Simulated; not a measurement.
# Pr2Ge2Mn2, PBE: a self-consistent calculation at fixed positions

Program: an electronic-structure code (development build), plane waves with its own PAW datasets. The cell is disordered. It was generated, and needn't be a real material.

## Input

Lengths are in Å, energies in eV and positions fractional. Keys for the starting density, mixing and convergence are left out.

```yaml
crystal:
  lattice:
    - [5.297433, -0.014874, 0.473221]
    - [-0.148353, 5.314616, 0.163133]
    - [-0.540395, 0.052915, 4.479497]
  atoms:
    - { symbol: Pr, position: [0.332502, 0.831583, 0.224401] }
    - { symbol: Pr, position: [0.856732, 0.195831, 0.23355] }
    - { symbol: Ge, position: [0.679176, 0.566575, 0.564524] }
    - { symbol: Ge, position: [0.589481, 0.020392, 0.728095] }
    - { symbol: Mn, position: [0.162011, 0.500797, 0.724604] }
    - { symbol: Mn, position: [0.826023, 0.703821, 0.02614] }
kpoints:
  mp_grid: { grid: [4, 4, 4], shift: [0.0, 0.0, 0.5] }
magnetization:
  spin_polarized: false
scf:
  occupations: { method: fermi_dirac }
  lower_state_search: "off"
hamiltonian:
  pseudopotentials: { kind: paw }
  xc: pbe
basis:
  ecutwfc: 420
```

## Result

- Free energy: -30253.2719 eV per cell, -5042.2120 eV per atom (its zero depends on the PAW datasets)
- Energy extrapolated to zero smearing: -30252.9213 eV per cell
- Valence electrons: 84
- k-points at the start of the run: 32
- Spin: not polarised

Electrons near each atom are the smooth valence density's integral over a sphere (radii in Å: Pr 1.40, Ge 1.40, Mn 1.40). The spheres may overlap, only waves up to 11 Å⁻¹ are summed, and the values aren't ionic charges.

| Atom | Electrons |
|---|---|
| Pr 1 | 10.64 |
| Pr 2 | 10.64 |
| Ge 3 | 13.21 |
| Ge 4 | 13.20 |
| Mn 5 | 14.19 |
| Mn 6 | 14.77 |

Long-wave Fourier components of the smooth valence density, as its integral over the cell times exp(-iG·r), in electrons:

| h k l | d, Å | Re | Im |
|---|---|---|---|
| 1 0 0 | 5.314 | -1.39 | 17.3 |
| 0 1 0 | 5.312 | -8.07 | 15.5 |
| 0 0 1 | 4.506 | 0.46 | 9.36 |
| 1 -1 0 | 3.808 | -10.9 | 5.69 |
| 1 1 0 | 3.708 | -15.0 | -0.28 |
| 0 1 1 | 3.514 | 7.65 | -2.27 |
| 1 0 -1 | 3.488 | 8.08 | 7.97 |
| 1 0 1 | 3.387 | 10.8 | -4.63 |
| 0 1 -1 | 3.363 | 5.75 | 16.4 |
| 1 -1 -1 | 2.988 | 8.19 | 1.22 |
| 1 1 1 | 2.878 | -23.8 | -10.7 |
| 1 1 -1 | 2.849 | 9.04 | 25.5 |
| 1 -1 1 | 2.835 | -4.98 | -7.05 |
| 2 0 0 | 2.657 | -14.9 | -7.36 |

This state isn't known to be the ground state.
